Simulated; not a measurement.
# LaS, BLYP: a self-consistent calculation at fixed positions

Program: an electronic-structure code (development build), plane waves with its own PAW datasets. The cell is a known structure type with other elements put in, then strained and with its atoms displaced. It was generated, and needn't be a real material.

## Input

Lengths are in Å, energies in eV and positions fractional. Keys for the starting density, mixing and convergence are left out.

```yaml
crystal:
  lattice:
    - [-0.007407, 2.885939, 2.86395]
    - [3.09213, -0.099454, 2.955998]
    - [2.966683, 2.852539, 0.025993]
  atoms:
    - { symbol: La, position: [0.008319, 0.989105, 0.00889] }
    - { symbol: S, position: [0.499944, 0.493234, 0.510302] }
kpoints:
  mp_grid: { grid: [5, 5, 5], shift: [0.0, 0.0, 0.5] }
magnetization:
  spin_polarized: false
scf:
  occupations: { method: fermi_dirac }
  lower_state_search: "off"
hamiltonian:
  pseudopotentials: { kind: paw }
  xc: blyp
basis:
  ecutwfc: 420
```

## Result

- Free energy: -7179.9168 eV per cell, -3589.9584 eV per atom (its zero depends on the PAW datasets)
- Energy extrapolated to zero smearing: -7179.8986 eV per cell
- Valence electrons: 17
- k-points at the start of the run: 63
- Spin: not polarised

Electrons near each atom are the smooth valence density's integral over a sphere (radii in Å: La 1.40, S 1.32). The spheres may overlap, only waves up to 11 Å⁻¹ are summed, and the values aren't ionic charges.

| Atom | Electrons |
|---|---|
| La 1 | 8.26 |
| S 2 | 5.48 |

Long-wave Fourier components of the smooth valence density, as its integral over the cell times exp(-iG·r), in electrons:

| h k l | d, Å | Re | Im |
|---|---|---|---|
| 0 1 0 | 3.525 | 1.69 | 0.21 |
| 1 0 0 | 3.381 | 1.59 | -0.26 |
| 1 1 1 | 3.371 | 1.59 | -0.12 |
| 0 0 1 | 3.335 | 1.58 | -0.06 |
| 0 1 1 | 3.029 | 6.88 | -0.01 |
| 1 0 1 | 2.916 | 6.36 | -0.58 |
| 1 1 0 | 2.895 | 6.29 | 0.17 |
| 1 -1 0 | 2.149 | 2.94 | -0.27 |
| 1 2 1 | 2.135 | 2.88 | 0.07 |
| 0 1 -1 | 2.077 | 2.58 | 0.30 |
| 1 1 2 | 2.056 | 2.50 | -0.23 |
| 1 0 -1 | 2.053 | 2.49 | 0.07 |
| 2 1 1 | 2.033 | 2.37 | -0.15 |
| 0 2 1 | 1.860 | 0.55 | 0.08 |

This state isn't known to be the ground state.
